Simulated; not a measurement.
# Cd2In4Se8, BLYP: a self-consistent calculation at fixed positions

Program: an electronic-structure code (development build), plane waves with its own PAW datasets. The cell is a known structure type with other elements put in, at an estimated volume, with no exact symmetry. It was generated, and needn't be a real material.

## Input

Lengths are in Å, energies in eV and positions fractional. Keys for the starting density, mixing and convergence are left out.

```yaml
crystal:
  lattice:
    - [0.03320421, 5.76428405, 5.79873472]
    - [5.60993569, 0.16897647, 5.66296245]
    - [5.75884776, 5.77742385, 0.0200644]
  atoms:
    - { symbol: Cd, position: [0.965404, 0.007881, 0.015627] }
    - { symbol: Cd, position: [0.244385, 0.232578, 0.280954] }
    - { symbol: In, position: [0.616669, 0.627435, 0.617823] }
    - { symbol: In, position: [0.114285, 0.63379, 0.612296] }
    - { symbol: In, position: [0.624096, 0.616437, 0.121103] }
    - { symbol: In, position: [0.621098, 0.107792, 0.638512] }
    - { symbol: Se, position: [0.386383, 0.364888, 0.3974] }
    - { symbol: Se, position: [0.413876, 0.871348, 0.881145] }
    - { symbol: Se, position: [0.364943, 0.408095, 0.846868] }
    - { symbol: Se, position: [0.833767, 0.41048, 0.873064] }
    - { symbol: Se, position: [0.831525, 0.390432, 0.392398] }
    - { symbol: Se, position: [0.844204, 0.867907, 0.876871] }
    - { symbol: Se, position: [0.364786, 0.831643, 0.404927] }
    - { symbol: Se, position: [0.864727, 0.875676, 0.420507] }
kpoints:
  mp_grid: { grid: [3, 3, 3], shift: [0.0, 0.0, 0.0] }
magnetization:
  spin_polarized: false
scf:
  occupations: { method: methfessel_paxton, width: 0.0298 }
  lower_state_search: "off"
hamiltonian:
  pseudopotentials: { kind: paw }
  xc: blyp
basis:
  ecutwfc: 420
```

## Result

- Free energy: -82842.3083 eV per cell, -5917.3077 eV per atom (its zero depends on the PAW datasets)
- Energy extrapolated to zero smearing: -82842.3084 eV per cell
- Valence electrons: 220
- k-points at the start of the run: 14
- Spin: not polarised

Electrons near each atom are the smooth valence density's integral over a sphere (radii in Å: Cd 1.40, In 1.40, Se 1.40). The spheres may overlap, only waves up to 11 Å⁻¹ are summed, and the values aren't ionic charges.

| Atom | Electrons |
|---|---|
| Cd 1 | 18.69 |
| Cd 2 | 18.71 |
| In 3 | 11.44 |
| In 4 | 11.48 |
| In 5 | 11.49 |
| In 6 | 11.54 |
| Se 7 | 15.11 |
| Se 8 | 15.12 |
| Se 9 | 15.02 |
| Se 10 | 15.15 |
| Se 11 | 15.09 |
| Se 12 | 15.11 |
| Se 13 | 15.17 |
| Se 14 | 15.19 |

Long-wave Fourier components of the smooth valence density, as its integral over the cell times exp(-iG·r), in electrons:

| h k l | d, Å | Re | Im |
|---|---|---|---|
| 1 1 1 | 6.656 | -7.11 | -8.21 |
| 0 0 1 | 6.626 | -9.67 | 5.75 |
| 1 0 0 | 6.604 | -8.39 | 11.0 |
| 0 1 0 | 6.397 | -2.95 | 6.30 |
| 1 1 0 | 5.718 | 1.94 | 1.14 |
| 1 0 1 | 5.683 | -4.43 | 5.10 |
| 0 1 1 | 5.665 | -3.16 | -0.49 |
| 2 1 1 | 4.088 | 33.7 | 8.27 |
| 1 1 2 | 4.079 | 33.1 | -4.71 |
| 1 0 -1 | 4.067 | 31.2 | 14.6 |
| 1 2 1 | 3.983 | 32.1 | -13.0 |
| 0 1 -1 | 3.976 | 33.3 | 4.39 |
| 1 -1 0 | 3.948 | 32.9 | 2.72 |
| 2 1 0 | 3.480 | 24.3 | 31.9 |

This state isn't known to be the ground state.
